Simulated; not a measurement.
# LiErTm, PBE +U: a self-consistent calculation at fixed positions

Program: an electronic-structure code (development build), plane waves with its own PAW datasets. The cell is a known structure type with other elements put in, at an estimated volume. It was generated, and needn't be a real material.

## Input

Lengths are in Å, energies in eV and positions fractional. Keys for the starting density, mixing and convergence are left out.

```yaml
crystal:
  lattice:
    - [0.0, 5.22967518, 0.0]
    - [5.22967518, 0.0, 0.0]
    - [2.61483759, 2.61483759, -5.50457966]
  atoms:
    - { symbol: Li, position: [0.0, 0.0, 0.0] }
    - { symbol: Er, position: [0.25, 0.75, 0.5], spin: 3.0 }
    - { symbol: Tm, position: [0.5, 0.5, 0.0], spin: -2.0 }
kpoints:
  mp_grid: { grid: [4, 4, 3], shift: [0.5, 0.5, 0.5] }
magnetization:
  spin_polarized: true
scf:
  occupations: { method: gaussian, width: 0.1086 }
hamiltonian:
  pseudopotentials: { kind: paw }
  xc: pbe
  hubbard:
    projectors: all-electron-ortho-atomic
    sites: [{ species: Tm, l: f, u_eff: 7.38 }]
basis:
  ecutwfc: 420
```

## Result

- Free energy: -25201.4228 eV per cell, -8400.4743 eV per atom (its zero depends on the PAW datasets)
- Energy extrapolated to zero smearing: -25201.3825 eV per cell
- Valence electrons: 48
- k-points at the start of the run: 24 (the crystal's symmetry wasn't imposed)
- Spin: collinear
- Total spin moment of the cell: about 1.3 μB

Electrons near each atom are the smooth valence density's integral over a sphere (radii in Å: Li 1.40, Er 1.40, Tm 1.40). The spheres may overlap, only waves up to 11 Å⁻¹ are summed, and the values aren't ionic charges. The spin moments are the program's own, from other spheres that don't overlap.

| Atom | Electrons | Spin moment, μB |
|---|---|---|
| Li 1 | 2.41 | 0.00 |
| Er 2 | 19.80 | 2.30 |
| Tm 3 | 20.83 | -1.01 |

Eigenvalues of the Hubbard occupation matrices (spin up; spin down):

- Tm 3 4f: 0.00 1.00 1.00 1.00 1.00 1.00 1.00; 1.00 1.00 1.00 1.00 1.00 1.00 1.00

Long-wave Fourier components of the smooth valence density, as its integral over the cell times exp(-iG·r), in electrons:

| h k l | d, Å | Re | Im |
|---|---|---|---|
| 0 0 1 | 5.505 | 3.62 | 0.00 |
| 0 1 0 | 4.724 | -16.8 | 17.8 |
| 1 0 0 | 4.724 | -16.8 | -17.8 |
| 0 1 1 | 4.724 | -16.8 | -17.8 |
| 1 0 1 | 4.724 | -16.8 | 17.8 |
| 1 1 1 | 3.698 | 3.17 | 0.00 |
| 1 -1 0 | 3.698 | 3.17 | 0.00 |
| 1 1 0 | 3.070 | 32.6 | 0.00 |
| 1 1 2 | 3.070 | 32.6 | 0.00 |
| 1 -1 1 | 3.070 | 32.6 | 0.00 |
| 1 -1 -1 | 3.070 | 32.6 | 0.00 |
| 0 1 2 | 3.004 | -14.1 | 14.5 |
| 0 1 -1 | 3.004 | -14.1 | -14.5 |
| 1 0 2 | 3.004 | -14.1 | -14.5 |

This state isn't known to be the ground state. An open f shell has many self-consistent states, and a run often ends in a higher one.
